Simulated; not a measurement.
# Na4Hg2Sn2, r2SCAN: a self-consistent calculation at fixed positions

Program: an electronic-structure code (development build), plane waves with its own PAW datasets. The cell is a known structure type with other elements put in, then strained and with its atoms displaced. It was generated, and needn't be a real material.

## Input

Lengths are in Å, energies in eV and positions fractional. Keys for the starting density, mixing and convergence are left out.

```yaml
crystal:
  lattice:
    - [5.130672, -0.0775, 0.063586]
    - [-2.632453, 4.706429, -0.050905]
    - [0.128842, -0.044717, 9.93856]
  atoms:
    - { symbol: Na, position: [0.326168, 0.667044, 0.432655] }
    - { symbol: Na, position: [0.676371, 0.311522, 0.932818] }
    - { symbol: Na, position: [0.362021, 0.691494, 0.081868] }
    - { symbol: Na, position: [0.648305, 0.322585, 0.586621] }
    - { symbol: Hg, position: [0.968881, 0.965868, 0.243364] }
    - { symbol: Hg, position: [0.965089, 0.974137, 0.72397] }
    - { symbol: Sn, position: [0.364288, 0.675366, 0.754716] }
    - { symbol: Sn, position: [0.681918, 0.362408, 0.270084] }
kpoints:
  mp_grid: { grid: [4, 4, 2], shift: [0.5, 0.5, 0.0] }
magnetization:
  spin_polarized: false
scf:
  occupations: { method: methfessel_paxton, width: 0.0177 }
  lower_state_search: "off"
hamiltonian:
  pseudopotentials: { kind: paw }
  xc: r2scan
basis:
  ecutwfc: 500
```

## Result

- Free energy: -45689.1053 eV per cell, -5711.1382 eV per atom (its zero depends on the PAW datasets)
- Energy extrapolated to zero smearing: -45689.1053 eV per cell
- Valence electrons: 104
- k-points at the start of the run: 16
- Spin: not polarised

Electrons near each atom are the smooth valence density's integral over a sphere (radii in Å: Na 1.40, Hg 1.40, Sn 1.40). The spheres may overlap, only waves up to 11 Å⁻¹ are summed, and the values aren't ionic charges.

| Atom | Electrons |
|---|---|
| Na 1 | 8.22 |
| Na 2 | 8.19 |
| Na 3 | 8.22 |
| Na 4 | 8.24 |
| Hg 5 | 18.55 |
| Hg 6 | 18.58 |
| Sn 7 | 12.23 |
| Sn 8 | 12.20 |

Long-wave Fourier components of the smooth valence density, as its integral over the cell times exp(-iG·r), in electrons:

| h k l | d, Å | Re | Im |
|---|---|---|---|
| 0 0 1 | 9.936 | -3.46 | 0.07 |
| 0 0 2 | 4.968 | -36.6 | -5.21 |
| 0 1 0 | 4.666 | 7.05 | 7.32 |
| 1 -1 0 | 4.551 | 7.30 | 1.44 |
| 1 0 0 | 4.439 | 3.45 | 8.55 |
| 0 1 -1 | 4.237 | 4.23 | -1.35 |
| 0 1 1 | 4.210 | -3.86 | 2.59 |
| 1 -1 1 | 4.179 | -11.1 | 1.75 |
| 1 -1 -1 | 4.097 | 6.05 | 1.99 |
| 1 0 1 | 4.081 | 3.68 | -2.49 |
| 1 0 -1 | 4.026 | -7.13 | 2.86 |
| 0 1 -2 | 3.415 | -25.9 | 0.68 |
| 1 -1 2 | 3.400 | -27.4 | -7.51 |
| 0 1 2 | 3.388 | -20.8 | -13.1 |

This state isn't known to be the ground state.
